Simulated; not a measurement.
# KTbSe2, PBE: a self-consistent calculation at fixed positions

Program: an electronic-structure code (development build), plane waves with its own PAW datasets. The cell is a known structure type with other elements put in, at an estimated volume. It was generated, and needn't be a real material.

## Input

Lengths are in Å, energies in eV and positions fractional. Keys for the starting density, mixing and convergence are left out.

```yaml
crystal:
  lattice:
    - [4.183976, 0.0, 0.0]
    - [-2.091988, 3.623435, 0.0]
    - [-2.091988, 1.207812, 7.532045]
  atoms:
    - { symbol: K, position: [0.0, 0.0, 0.0] }
    - { symbol: Tb, position: [0.5, 0.5, 0.5] }
    - { symbol: Se, position: [0.23463, 0.76537, 0.70389] }
    - { symbol: Se, position: [0.76537, 0.23463, 0.29611] }
kpoints:
  mp_grid: { grid: [5, 5, 3], shift: [0.0, 0.0, 0.5] }
magnetization:
  spin_polarized: false
scf:
  occupations: { method: methfessel_paxton, width: 0.0528 }
  lower_state_search: "off"
hamiltonian:
  pseudopotentials: { kind: paw }
  xc: pbe
basis:
  ecutwfc: 420
```

## Result

- Free energy: -22420.7450 eV per cell, -5605.1862 eV per atom (its zero depends on the PAW datasets)
- Energy extrapolated to zero smearing: -22420.7438 eV per cell
- Valence electrons: 60
- k-points at the start of the run: 24
- Spin: not polarised

Electrons near each atom are the smooth valence density's integral over a sphere (radii in Å: K 1.40, Tb 1.40, Se 1.40). The spheres may overlap, only waves up to 11 Å⁻¹ are summed, and the values aren't ionic charges.

| Atom | Electrons |
|---|---|
| K 1 | 7.84 |
| Tb 2 | 16.83 |
| Se 3 | 15.11 |
| Se 4 | 15.11 |

Long-wave Fourier components of the smooth valence density, as its integral over the cell times exp(-iG·r), in electrons:

| h k l | d, Å | Re | Im |
|---|---|---|---|
| 0 0 1 | 7.532 | -17.8 | 0.00 |
| 0 0 2 | 3.766 | -1.40 | 0.00 |
| 0 1 0 | 3.578 | -4.88 | 0.00 |
| 1 0 0 | 3.578 | -4.88 | 0.00 |
| 1 -1 -1 | 3.578 | -4.88 | 0.00 |
| 0 1 1 | 3.450 | -4.92 | 0.00 |
| 1 -1 0 | 3.450 | -4.92 | 0.00 |
| 1 0 -1 | 3.450 | -4.92 | 0.00 |
| 0 1 -1 | 3.050 | 37.4 | 0.00 |
| 1 0 1 | 3.050 | 37.4 | 0.00 |
| 1 -1 -2 | 3.050 | 37.4 | 0.00 |
| 0 1 2 | 2.827 | 3.42 | 0.00 |
| 1 0 -2 | 2.827 | 3.42 | 0.00 |
| 1 -1 1 | 2.827 | 3.42 | 0.00 |

A later search on this cell and these settings reached a state 2.5 meV per atom lower, so the state above isn't the ground state.
